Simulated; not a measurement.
# Zn2TaCuS4, a composed functional: a self-consistent calculation at fixed positions

Program: an electronic-structure code (development build), plane waves with its own PAW datasets. The cell is a known structure type with other elements put in, at an estimated volume. It was generated, and needn't be a real material.

## Input

Lengths are in Å, energies in eV and positions fractional. Keys for the starting density, mixing and convergence are left out.

```yaml
crystal:
  lattice:
    - [0.0, 5.412148, 0.0]
    - [5.412148, 0.0, 0.0]
    - [2.706074, 2.706074, -5.342561]
  atoms:
    - { symbol: Zn, position: [0.75, 0.25, 0.5] }
    - { symbol: Zn, position: [0.25, 0.75, 0.5] }
    - { symbol: Ta, position: [0.0, 0.0, 0.0] }
    - { symbol: Cu, position: [0.5, 0.5, 0.0] }
    - { symbol: S, position: [0.62745, 0.62745, 0.25288] }
    - { symbol: S, position: [0.37255, 0.88033, 0.74712] }
    - { symbol: S, position: [0.11967, 0.11967, 0.25288] }
    - { symbol: S, position: [0.88033, 0.37255, 0.74712] }
kpoints:
  mp_grid: { grid: [4, 4, 4], shift: [0.0, 0.0, 0.0] }
magnetization:
  spin_polarized: false
scf:
  occupations: { method: gaussian, width: 0.1954 }
  lower_state_search: "off"
hamiltonian:
  pseudopotentials: { kind: paw }
  xc: { exchange: r2scan, correlation: pbe }
basis:
  ecutwfc: 500
```

## Result

- Free energy: -26851.5683 eV per cell, -3356.4460 eV per atom (its zero depends on the PAW datasets)
- Energy extrapolated to zero smearing: -26851.5207 eV per cell
- Valence electrons: 80
- k-points at the start of the run: 13
- Spin: not polarised

Electrons near each atom are the smooth valence density's integral over a sphere (radii in Å: Zn 1.40, Ta 1.40, Cu 1.40, S 1.32). The spheres may overlap, only waves up to 11 Å⁻¹ are summed, and the values aren't ionic charges.

| Atom | Electrons |
|---|---|
| Zn 1 | 11.50 |
| Zn 2 | 11.50 |
| Ta 3 | 11.50 |
| Cu 4 | 18.58 |
| S 5 | 5.61 |
| S 6 | 5.61 |
| S 7 | 5.61 |
| S 8 | 5.61 |

Long-wave Fourier components of the smooth valence density, as its integral over the cell times exp(-iG·r), in electrons:

| h k l | d, Å | Re | Im |
|---|---|---|---|
| 0 0 1 | 5.343 | 6.21 | 0.00 |
| 0 1 0 | 4.828 | -6.99 | 0.00 |
| 0 1 1 | 4.828 | -6.99 | 0.00 |
| 1 0 0 | 4.828 | -6.99 | 0.00 |
| 1 0 1 | 4.828 | -6.99 | 0.00 |
| 1 1 1 | 3.827 | 5.43 | 0.00 |
| 1 -1 0 | 3.827 | 5.43 | 0.00 |
| 1 1 0 | 3.111 | 38.8 | -11.3 |
| 1 1 2 | 3.111 | 38.8 | 11.3 |
| 1 -1 1 | 3.111 | 38.8 | -11.3 |
| 1 -1 -1 | 3.111 | 38.8 | 11.3 |
| 0 1 2 | 2.975 | -8.21 | 0.00 |
| 0 1 -1 | 2.975 | -8.21 | 0.00 |
| 1 0 2 | 2.975 | -8.21 | 0.00 |

This state isn't known to be the ground state.
